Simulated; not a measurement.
# F11K2Nb2, r2SCAN: a self-consistent calculation at fixed positions

Program: an electronic-structure code (development build), plane waves with its own PAW datasets. The cell is a crystal's, with a point defect. It was generated, and needn't be a real material.

## Input

Lengths are in Å, energies in eV and positions fractional. Keys for the starting density, mixing and convergence are left out.

```yaml
crystal:
  lattice:
    - [5.112045, -0.023573, -0.003449]
    - [-0.023573, 5.072242, -0.009485]
    - [-0.006691, -0.018402, 9.849385]
  atoms:
    - { symbol: F, position: [0.285885, 0.127119, 0.108026] }
    - { symbol: F, position: [0.119094, 0.711953, 0.888171] }
    - { symbol: F, position: [0.724374, 0.867087, 0.108354] }
    - { symbol: F, position: [0.871818, 0.278857, 0.892562] }
    - { symbol: F, position: [0.720157, 0.119283, 0.608769] }
    - { symbol: F, position: [0.864806, 0.72309, 0.392801] }
    - { symbol: F, position: [0.279761, 0.866586, 0.608183] }
    - { symbol: F, position: [0.131533, 0.288952, 0.389784] }
    - { symbol: F, position: [0.292611, 0.707836, 0.248335] }
    - { symbol: F, position: [0.715307, 0.283558, 0.249784] }
    - { symbol: F, position: [0.292989, 0.290457, 0.748331] }
    - { symbol: K, position: [0.496983, 0.509081, 0.002048] }
    - { symbol: K, position: [0.499336, 0.502607, 0.504791] }
    - { symbol: Nb, position: [0.002704, 0.00021, 0.248927] }
    - { symbol: Nb, position: [0.995158, 0.001533, 0.75233] }
kpoints:
  mp_grid: { grid: [4, 4, 2], shift: [0.5, 0.0, 0.0] }
magnetization:
  spin_polarized: false
scf:
  occupations: { method: gaussian, width: 0.039 }
  lower_state_search: "off"
hamiltonian:
  pseudopotentials: { kind: paw }
  xc: r2scan
basis:
  ecutwfc: 500
```

## Result

- Free energy: -21130.6113 eV per cell, -1408.7074 eV per atom (its zero depends on the PAW datasets)
- Energy extrapolated to zero smearing: -21130.6000 eV per cell
- Valence electrons: 121
- k-points at the start of the run: 16
- Spin: not polarised

Electrons near each atom are the smooth valence density's integral over a sphere (radii in Å: F 0.96, K 1.40, Nb 1.40). The spheres may overlap, only waves up to 11 Å⁻¹ are summed, and the values aren't ionic charges.

| Atom | Electrons |
|---|---|
| F 1 | 6.67 |
| F 2 | 6.67 |
| F 3 | 6.68 |
| F 4 | 6.69 |
| F 5 | 6.67 |
| F 6 | 6.67 |
| F 7 | 6.68 |
| F 8 | 6.67 |
| F 9 | 6.67 |
| F 10 | 6.68 |
| F 11 | 6.66 |
| K 12 | 7.89 |
| K 13 | 7.89 |
| Nb 14 | 10.89 |
| Nb 15 | 10.94 |

Long-wave Fourier components of the smooth valence density, as its integral over the cell times exp(-iG·r), in electrons:

| h k l | d, Å | Re | Im |
|---|---|---|---|
| 0 0 1 | 9.849 | 0.20 | -6.76 |
| 1 0 0 | 5.112 | 13.2 | -5.98 |
| 0 1 0 | 5.072 | 12.9 | -5.51 |
| 0 0 2 | 4.925 | -13.7 | -0.70 |
| 1 0 -1 | 4.540 | -5.38 | -1.61 |
| 1 0 1 | 4.535 | 6.45 | 2.01 |
| 0 1 -1 | 4.516 | -6.04 | -1.71 |
| 0 1 1 | 4.502 | 6.06 | 1.30 |
| 1 -1 0 | 3.617 | 16.5 | 1.64 |
| 1 1 0 | 3.584 | 26.6 | 3.84 |
| 1 0 -2 | 3.549 | -19.4 | -15.3 |
| 1 0 2 | 3.544 | -20.4 | 27.2 |
| 0 1 -2 | 3.540 | -20.4 | 26.7 |
| 0 1 2 | 3.527 | -19.2 | -13.8 |

This state isn't known to be the ground state.
